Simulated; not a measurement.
# Ag10Zn10, PBE: a self-consistent calculation at fixed positions

Program: an electronic-structure code (development build), plane waves with its own PAW datasets. The cell is a slab in vacuum. It was generated, and needn't be a real material.

## Input

Lengths are in Å, energies in eV and positions fractional. Keys for the starting density, mixing and convergence are left out.

```yaml
crystal:
  lattice:
    - [3.240292, 0.0, 0.0]
    - [-0.052694, 3.166733, 0.0]
    - [0.0, 0.0, 42.626496]
  atoms:
    - { symbol: Ag, position: [0.934077, 0.959941, 0.054124] }
    - { symbol: Ag, position: [0.934257, 0.09168, 0.126329] }
    - { symbol: Ag, position: [0.004718, 0.124128, 0.199641] }
    - { symbol: Ag, position: [0.942008, 0.079535, 0.271993] }
    - { symbol: Ag, position: [0.90552, 0.142157, 0.351599] }
    - { symbol: Ag, position: [0.033679, 0.002414, 0.425689] }
    - { symbol: Ag, position: [0.014176, 0.203717, 0.496583] }
    - { symbol: Ag, position: [0.973723, 0.180287, 0.573528] }
    - { symbol: Ag, position: [0.867409, 0.178587, 0.638605] }
    - { symbol: Ag, position: [0.006199, 0.303132, 0.727071] }
    - { symbol: Zn, position: [0.583562, 0.528433, 0.011719] }
    - { symbol: Zn, position: [0.504769, 0.595948, 0.091594] }
    - { symbol: Zn, position: [0.388437, 0.548103, 0.165473] }
    - { symbol: Zn, position: [0.43197, 0.659884, 0.231385] }
    - { symbol: Zn, position: [0.524162, 0.643627, 0.311868] }
    - { symbol: Zn, position: [0.473743, 0.595818, 0.382462] }
    - { symbol: Zn, position: [0.474111, 0.638943, 0.462345] }
    - { symbol: Zn, position: [0.480728, 0.728941, 0.539358] }
    - { symbol: Zn, position: [0.432153, 0.680116, 0.611203] }
    - { symbol: Zn, position: [0.432915, 0.644013, 0.691138] }
kpoints:
  mp_grid: { grid: [6, 6, 1], shift: [0.5, 0.0, 0.0] }
magnetization:
  spin_polarized: false
scf:
  occupations: { method: fermi_dirac }
  lower_state_search: "off"
hamiltonian:
  pseudopotentials: { kind: paw }
  xc: pbe
basis:
  ecutwfc: 420
```

## Result

- Free energy: -109092.7770 eV per cell, -5454.6389 eV per atom (its zero depends on the PAW datasets)
- Energy extrapolated to zero smearing: -109092.6865 eV per cell
- Valence electrons: 310
- k-points at the start of the run: 18
- Spin: not polarised

Electrons near each atom are the smooth valence density's integral over a sphere (radii in Å: Ag 1.40, Zn 1.40). The spheres may overlap, only waves up to 11 Å⁻¹ are summed, and the values aren't ionic charges.

| Atom | Electrons |
|---|---|
| Ag 1 | 18.14 |
| Ag 2 | 18.15 |
| Ag 3 | 18.31 |
| Ag 4 | 18.07 |
| Ag 5 | 18.24 |
| Ag 6 | 18.12 |
| Ag 7 | 18.11 |
| Ag 8 | 18.19 |
| Ag 9 | 18.20 |
| Ag 10 | 18.03 |
| Zn 11 | 10.98 |
| Zn 12 | 11.37 |
| Zn 13 | 11.40 |
| Zn 14 | 11.35 |
| Zn 15 | 11.21 |
| Zn 16 | 11.33 |
| Zn 17 | 11.37 |
| Zn 18 | 11.21 |
| Zn 19 | 11.48 |
| Zn 20 | 11.17 |

Long-wave Fourier components of the smooth valence density, as its integral over the cell times exp(-iG·r), in electrons:

| h k l | d, Å | Re | Im |
|---|---|---|---|
| 0 0 1 | 42.627 | -65.3 | -68.9 |
| 0 0 2 | 21.313 | 1.88 | -67.1 |
| 0 0 3 | 14.209 | 15.4 | -18.8 |
| 0 0 4 | 10.657 | -2.95 | -1.03 |
| 0 0 5 | 8.525 | -3.95 | -8.47 |
| 0 0 6 | 7.104 | -7.51 | -19.2 |
| 0 0 7 | 6.090 | 5.60 | -19.6 |
| 0 0 8 | 5.328 | 8.31 | 17.5 |
| 0 0 9 | 4.736 | -14.3 | -6.93 |
| 0 0 10 | 4.263 | -0.31 | -17.4 |
| 0 0 11 | 3.875 | 22.2 | -4.28 |
| 0 0 12 | 3.552 | -15.9 | 2.37 |
| 0 0 13 | 3.279 | -30.5 | -3.65 |
| 1 0 0 | 3.240 | 41.0 | 15.5 |

This state isn't known to be the ground state.
